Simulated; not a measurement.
# K2OsCl6, PBE with spin-orbit coupling: a self-consistent calculation at fixed positions

Program: an electronic-structure code (development build), plane waves with its own PAW datasets. The cell is strained, with displaced atoms. It was generated, and needn't be a real material.

## Input

Lengths are in Å, energies in eV and positions fractional. Keys for the starting density, mixing and convergence are left out.

```yaml
crystal:
  lattice:
    - [-0.125331, 4.995339, 5.052316]
    - [4.792011, -0.104825, 5.03181]
    - [4.717391, 4.900214, -0.030205]
  atoms:
    - { symbol: K, position: [0.260048, 0.250315, 0.243137] }
    - { symbol: K, position: [0.757248, 0.754233, 0.747954] }
    - { symbol: Os, position: [0.988532, 0.008319, 0.00342] }
    - { symbol: Cl, position: [0.752098, 0.250202, 0.232101] }
    - { symbol: Cl, position: [0.245512, 0.73097, 0.254343] }
    - { symbol: Cl, position: [0.254, 0.751166, 0.751149] }
    - { symbol: Cl, position: [0.774353, 0.255579, 0.715374] }
    - { symbol: Cl, position: [0.258268, 0.237863, 0.74435] }
    - { symbol: Cl, position: [0.74438, 0.767838, 0.231261] }
kpoints:
  mp_grid: { grid: [3, 3, 3], shift: [0.0, 0.5, 0.5] }
magnetization:
  noncollinear: true
  spin_orbit: true
scf:
  occupations: { method: fermi_dirac, width: 0.0352 }
hamiltonian:
  pseudopotentials: { kind: paw_fr }
  xc: pbe
basis:
  ecutwfc: 420
```

## Result

- Free energy: -20976.3931 eV per cell, -2330.7103 eV per atom (its zero depends on the PAW datasets)
- Energy extrapolated to zero smearing: -20976.3906 eV per cell
- Valence electrons: 76
- k-points at the start of the run: 14
- Spin: spinor wavefunctions, with every site's spin moment under 0.01 μB

Electrons near each atom are the smooth valence density's integral over a sphere (radii in Å: K 1.40, Os 1.40, Cl 1.28). The spheres may overlap, only waves up to 11 Å⁻¹ are summed, and the values aren't ionic charges.

| Atom | Electrons |
|---|---|
| K 1 | 7.79 |
| K 2 | 7.78 |
| Os 3 | 14.48 |
| Cl 4 | 6.26 |
| Cl 5 | 6.16 |
| Cl 6 | 6.19 |
| Cl 7 | 6.16 |
| Cl 8 | 6.17 |
| Cl 9 | 6.19 |

Long-wave Fourier components of the smooth valence density, as the integral over the cell of the density times exp(-iG·r), in electrons:

| h k l | d, Å | Re | Im |
|---|---|---|---|
| 1 0 0 | 5.816 | 13.7 | 0.81 |
| 0 1 0 | 5.784 | 13.8 | -0.71 |
| 0 0 1 | 5.665 | 13.2 | -0.26 |
| 1 1 1 | 5.619 | 14.4 | 0.10 |
| 1 1 0 | 5.057 | 9.64 | 1.03 |
| 1 0 1 | 4.997 | 9.57 | 1.76 |
| 0 1 1 | 4.814 | 9.44 | 0.47 |
| 0 1 -1 | 3.558 | 13.4 | -0.03 |
| 2 1 1 | 3.550 | 13.1 | -0.75 |
| 1 -1 0 | 3.540 | 13.0 | 1.95 |
| 1 0 -1 | 3.505 | 12.7 | 0.09 |
| 1 2 1 | 3.469 | 12.9 | -0.70 |
| 1 1 2 | 3.398 | 13.0 | -1.43 |
| 2 1 0 | 3.051 | 10.8 | 0.69 |

A later search on this cell and these settings reached a state 11 meV per atom lower, so the state above isn't the ground state.
